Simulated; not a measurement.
# Bi2S2FeSe, a composed functional: a self-consistent calculation at fixed positions

Program: an electronic-structure code (development build), plane waves with its own PAW datasets. The cell is a crystal's, with a point defect. It was generated, and needn't be a real material.

## Input

Lengths are in Å, energies in eV and positions fractional. Keys for the starting density, mixing and convergence are left out.

```yaml
crystal:
  lattice:
    - [4.031882, -0.024679, -0.005202]
    - [-2.037314, 3.483054, 0.009313]
    - [-2.035144, 1.187239, 9.35922]
  atoms:
    - { symbol: Bi, position: [0.416497, 0.636203, 0.215401] }
    - { symbol: Bi, position: [0.645585, 0.455504, 0.795039] }
    - { symbol: S, position: [0.234676, 0.823489, 0.613304] }
    - { symbol: S, position: [0.735226, 0.103801, 0.351517] }
    - { symbol: Fe, position: [0.009787, 0.115308, 0.020666], spin: 4.0 }
    - { symbol: Se, position: [0.632858, 0.71074, 0.510106] }
kpoints:
  mp_grid: { grid: [3, 3, 1], shift: [0, 0, 0] }
magnetization:
  spin_polarized: true
scf:
  occupations: { method: gaussian, width: 0.0138 }
hamiltonian:
  pseudopotentials: { kind: paw }
  xc: { preset: r2scan0, exx: 0.183 }
basis:
  ecutwfc: 500
```

## Result

The hybrid ran on the mesh above. Its free energy and density were then corrected to a 5×5×2 mesh, by adding the change that an r2SCAN run showed between the two meshes.

- Free energy: -36584.0793 eV per cell, -6097.3465 eV per atom (its zero depends on the PAW datasets)
- Valence electrons: 74
- k-points at the start of the run: 5
- Spin: collinear
- Total spin moment of the cell: about 3.0 μB

Electrons near each atom are the smooth valence density's integral over a sphere (radii in Å: Bi 1.40, S 1.32, Fe 1.40, Se 1.40). The spheres may overlap, only waves up to 11 Å⁻¹ are summed, and the values aren't ionic charges. The spin moments are the program's own, from other spheres that don't overlap.

| Atom | Electrons | Spin moment, μB |
|---|---|---|
| Bi 1 | 13.14 | -0.01 |
| Bi 2 | 12.79 | -0.02 |
| S 3 | 5.51 | -0.01 |
| S 4 | 6.14 | 0.01 |
| Fe 5 | 15.02 | 3.29 |
| Se 6 | 15.87 | 0.03 |

Long-wave Fourier components of the smooth valence density, as its integral over the cell times exp(-iG·r), in electrons:

| h k l | d, Å | Re | Im |
|---|---|---|---|
| 0 0 1 | 9.354 | -0.56 | -2.04 |
| 0 0 2 | 4.677 | 6.30 | -4.08 |
| 1 -1 -1 | 3.480 | -16.6 | 0.57 |
| 0 1 0 | 3.443 | -4.34 | 8.54 |
| 1 0 0 | 3.442 | -8.95 | 10.5 |
| 1 -1 0 | 3.397 | 20.0 | 14.0 |
| 0 1 1 | 3.372 | 9.51 | -24.2 |
| 1 0 -1 | 3.367 | 23.7 | -8.43 |
| 1 -1 -2 | 3.141 | 8.22 | 12.4 |
| 0 0 3 | 3.118 | -7.20 | 0.26 |
| 1 0 1 | 3.108 | 9.12 | -6.87 |
| 0 1 -1 | 3.106 | 2.18 | -13.8 |
| 1 -1 1 | 2.967 | 20.4 | 2.11 |
| 0 1 2 | 2.957 | 22.9 | -2.46 |

This state isn't known to be the ground state. A hybrid can settle in a wrong state on a partly filled d or f shell, so these values are doubtful.
